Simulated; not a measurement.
# ReO6YSr2, LDA: a self-consistent calculation at fixed positions

Program: an electronic-structure code (development build), plane waves with its own PAW datasets. The cell is strained, with displaced atoms. It was generated, and needn't be a real material.

## Input

Lengths are in Å, energies in eV and positions fractional. Keys for the starting density, mixing and convergence are left out.

```yaml
crystal:
  lattice:
    - [-0.010696, 4.221553, 4.198462]
    - [4.220272, -0.007101, 4.194867]
    - [4.201323, 4.19901, 0.011848]
  atoms:
    - { symbol: Re, position: [0.993626, 0.007373, 0.999273] }
    - { symbol: O, position: [0.744829, 0.260548, 0.234722] }
    - { symbol: O, position: [0.249263, 0.748063, 0.251581] }
    - { symbol: O, position: [0.25666, 0.736904, 0.748133] }
    - { symbol: O, position: [0.752337, 0.247094, 0.745797] }
    - { symbol: O, position: [0.246343, 0.260271, 0.754855] }
    - { symbol: O, position: [0.756168, 0.745277, 0.252034] }
    - { symbol: "Y", position: [0.49858, 0.50594, 0.507808] }
    - { symbol: Sr, position: [0.251797, 0.246776, 0.245142] }
    - { symbol: Sr, position: [0.743597, 0.754529, 0.750514] }
kpoints:
  mp_grid: { grid: [4, 4, 4], shift: [0.0, 0.5, 0.5] }
magnetization:
  spin_polarized: false
scf:
  occupations: { method: methfessel_paxton, width: 0.0319 }
  lower_state_search: "off"
hamiltonian:
  pseudopotentials: { kind: paw }
  xc: lda
basis:
  ecutwfc: 420
```

## Result

- Free energy: -24582.4682 eV per cell, -2458.2468 eV per atom (its zero depends on the PAW datasets)
- Energy extrapolated to zero smearing: -24582.4682 eV per cell
- Valence electrons: 82
- k-points at the start of the run: 32
- Spin: not polarised

Electrons near each atom are the smooth valence density's integral over a sphere (radii in Å: Re 1.40, O 0.95, Y 1.40, Sr 1.40). The spheres may overlap, only waves up to 11 Å⁻¹ are summed, and the values aren't ionic charges.

| Atom | Electrons |
|---|---|
| Re 1 | 13.51 |
| O 2 | 5.61 |
| O 3 | 5.60 |
| O 4 | 5.64 |
| O 5 | 5.64 |
| O 6 | 5.62 |
| O 7 | 5.63 |
| Y 8 | 9.78 |
| Sr 9 | 7.93 |
| Sr 10 | 7.93 |

Long-wave Fourier components of the smooth valence density, as its integral over the cell times exp(-iG·r), in electrons:

| h k l | d, Å | Re | Im |
|---|---|---|---|
| 1 0 0 | 4.872 | 3.12 | 0.33 |
| 0 1 0 | 4.866 | 2.48 | -0.20 |
| 1 1 1 | 4.855 | 2.91 | 0.59 |
| 0 0 1 | 4.837 | 4.06 | 0.47 |
| 0 1 1 | 4.216 | 15.7 | -2.01 |
| 1 0 1 | 4.214 | 15.6 | -0.01 |
| 1 1 0 | 4.191 | 15.7 | 0.01 |
| 1 -1 0 | 2.991 | 13.5 | 1.50 |
| 2 1 1 | 2.977 | 13.4 | 1.13 |
| 1 2 1 | 2.975 | 13.4 | -0.52 |
| 1 1 2 | 2.970 | 13.4 | -2.16 |
| 1 0 -1 | 2.969 | 13.4 | 0.88 |
| 0 1 -1 | 2.966 | 13.3 | -1.01 |
| 2 0 1 | 2.547 | 2.01 | 0.65 |

This state isn't known to be the ground state.
